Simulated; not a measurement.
# Al4Pt8, PBE with spin-orbit coupling: a self-consistent calculation at fixed positions

Program: an electronic-structure code (development build), plane waves with its own PAW datasets. The cell is a known structure type with other elements put in, at an estimated volume. It was generated, and needn't be a real material.

## Input

Lengths are in Å, energies in eV and positions fractional. Keys for the starting density, mixing and convergence are left out.

```yaml
crystal:
  lattice:
    - [7.122978, 0.0, 0.0]
    - [0.0, 7.122978, 0.0]
    - [0.0, 0.0, 7.122978]
  atoms:
    - { symbol: Al, position: [0.0, 0.0, 0.0] }
    - { symbol: Al, position: [0.5, 0.0, 0.5] }
    - { symbol: Al, position: [0.5, 0.5, 0.0] }
    - { symbol: Al, position: [0.0, 0.5, 0.5] }
    - { symbol: Pt, position: [0.167, 0.167, 0.167] }
    - { symbol: Pt, position: [0.333, 0.833, 0.667] }
    - { symbol: Pt, position: [0.667, 0.333, 0.833] }
    - { symbol: Pt, position: [0.833, 0.667, 0.333] }
    - { symbol: Pt, position: [0.833, 0.833, 0.833] }
    - { symbol: Pt, position: [0.667, 0.167, 0.333] }
    - { symbol: Pt, position: [0.333, 0.667, 0.167] }
    - { symbol: Pt, position: [0.167, 0.333, 0.667] }
kpoints:
  mp_grid: { grid: [3, 3, 3], shift: [0.5, 0.5, 0.5] }
magnetization:
  noncollinear: true
  spin_orbit: true
scf:
  occupations: { method: fermi_dirac, width: 0.0822 }
hamiltonian:
  pseudopotentials: { kind: paw_fr }
  xc: pbe
basis:
  ecutwfc: 420
```

## Result

- Free energy: -102592.8752 eV per cell, -8549.4063 eV per atom (its zero depends on the PAW datasets)
- Energy extrapolated to zero smearing: -102592.7071 eV per cell
- Valence electrons: 156
- k-points at the start of the run: 4
- Spin: spinor wavefunctions, with every site's spin moment under 0.01 μB

Electrons near each atom are the smooth valence density's integral over a sphere (radii in Å: Al 1.40, Pt 1.40). The spheres may overlap, only waves up to 11 Å⁻¹ are summed, and the values aren't ionic charges.

| Atom | Electrons |
|---|---|
| Al 1 | 3.26 |
| Al 2 | 3.26 |
| Al 3 | 3.26 |
| Al 4 | 3.26 |
| Pt 5 | 16.82 |
| Pt 6 | 16.82 |
| Pt 7 | 16.82 |
| Pt 8 | 16.82 |
| Pt 9 | 16.82 |
| Pt 10 | 16.82 |
| Pt 11 | 16.82 |
| Pt 12 | 16.82 |

Long-wave Fourier components of the smooth valence density, as its integral over the cell times exp(-iG·r), in electrons:

| h k l | d, Å | Re | Im |
|---|---|---|---|
| 1 1 1 | 4.112 | 18.2 | 0.00 |
| 1 1 -1 | 4.112 | 18.2 | 0.00 |
| 1 -1 1 | 4.112 | 18.2 | 0.00 |
| 1 -1 -1 | 4.112 | 18.2 | 0.00 |
| 0 0 2 | 3.562 | -45.8 | 0.00 |
| 0 2 0 | 3.562 | -45.8 | 0.00 |
| 2 0 0 | 3.562 | -45.8 | 0.00 |
| 0 2 1 | 3.186 | -68.9 | 0.00 |
| 0 2 -1 | 3.186 | 68.9 | 0.00 |
| 1 0 2 | 3.186 | -68.9 | 0.00 |
| 1 0 -2 | 3.186 | 68.9 | 0.00 |
| 2 1 0 | 3.186 | -68.9 | 0.00 |
| 2 -1 0 | 3.186 | 68.9 | 0.00 |
| 1 1 2 | 2.908 | -32.1 | 0.00 |

This state isn't known to be the ground state.
